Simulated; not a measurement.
# CoSc3C4, r2SCAN with spin-orbit coupling: a self-consistent calculation at fixed positions

Program: an electronic-structure code (development build), plane waves with its own PAW datasets. The cell is strained, with displaced atoms. It was generated, and needn't be a real material.

## Input

Lengths are in Å, energies in eV and positions fractional. Keys for the starting density, mixing and convergence are left out.

```yaml
crystal:
  lattice:
    - [0.005336, 4.373973, 0.007139]
    - [3.413293, 0.004142, -0.030462]
    - [1.763116, 2.17927, -6.010268]
  atoms:
    - { symbol: Co, position: [0.00014, 0.500466, 0.998675], spin: 3, spin_axis: [0.26586, 0.32861, -0.90628] }
    - { symbol: Sc, position: [0.519879, 0.036606, 0.99303] }
    - { symbol: Sc, position: [0.821083, 0.785036, 0.380462] }
    - { symbol: Sc, position: [0.186559, 0.167225, 0.635645] }
    - { symbol: C, position: [0.457196, 0.648481, 0.750088] }
    - { symbol: C, position: [0.800237, 0.626371, 0.745286] }
    - { symbol: C, position: [0.537629, 0.376431, 0.24732] }
    - { symbol: C, position: [0.224325, 0.346421, 0.243693] }
kpoints:
  mp_grid: { grid: [5, 6, 3], shift: [0.5, 0.5, 0.5] }
magnetization:
  noncollinear: true
  spin_orbit: true
scf:
  occupations: { method: fermi_dirac }
hamiltonian:
  pseudopotentials: { kind: paw_fr }
  xc: r2scan
basis:
  ecutwfc: 500
```

## Result

- Free energy: -12560.5776 eV per cell, -1570.0722 eV per atom (its zero depends on the PAW datasets)
- Energy extrapolated to zero smearing: -12560.5264 eV per cell
- Valence electrons: 66
- k-points at the start of the run: 90
- Spin: spinor wavefunctions, with every site's spin moment under 0.01 μB

Electrons near each atom are the smooth valence density's integral over a sphere (radii in Å: Co 1.39, Sc 1.40, C 1.06). The spheres may overlap, only waves up to 11 Å⁻¹ are summed, and the values aren't ionic charges.

| Atom | Electrons |
|---|---|
| Co 1 | 17.21 |
| Sc 2 | 9.99 |
| Sc 3 | 9.77 |
| Sc 4 | 9.87 |
| C 5 | 4.10 |
| C 6 | 4.12 |
| C 7 | 4.22 |
| C 8 | 4.23 |

Long-wave Fourier components of the smooth valence density, as its integral over the cell times exp(-iG·r), in electrons:

| h k l | d, Å | Re | Im |
|---|---|---|---|
| 0 0 1 | 5.998 | 12.1 | 1.23 |
| 1 0 0 | 4.114 | 8.67 | 0.61 |
| 1 0 1 | 4.105 | 8.00 | 0.60 |
| 0 1 1 | 3.298 | -8.74 | -0.99 |
| 0 1 0 | 3.267 | -8.27 | -0.83 |
| 0 0 2 | 2.999 | 9.11 | 0.37 |
| 1 0 -1 | 2.956 | -2.16 | 0.11 |
| 1 0 2 | 2.946 | -1.87 | 2.03 |
| 1 1 1 | 2.694 | -1.62 | 2.54 |
| 1 -1 0 | 2.688 | -1.90 | -2.88 |
| 0 1 2 | 2.619 | -11.3 | -1.27 |
| 0 1 -1 | 2.573 | -10.0 | -3.53 |
| 1 1 2 | 2.469 | -23.3 | 1.53 |
| 1 -1 -1 | 2.467 | -23.0 | 1.51 |

This state isn't known to be the ground state.
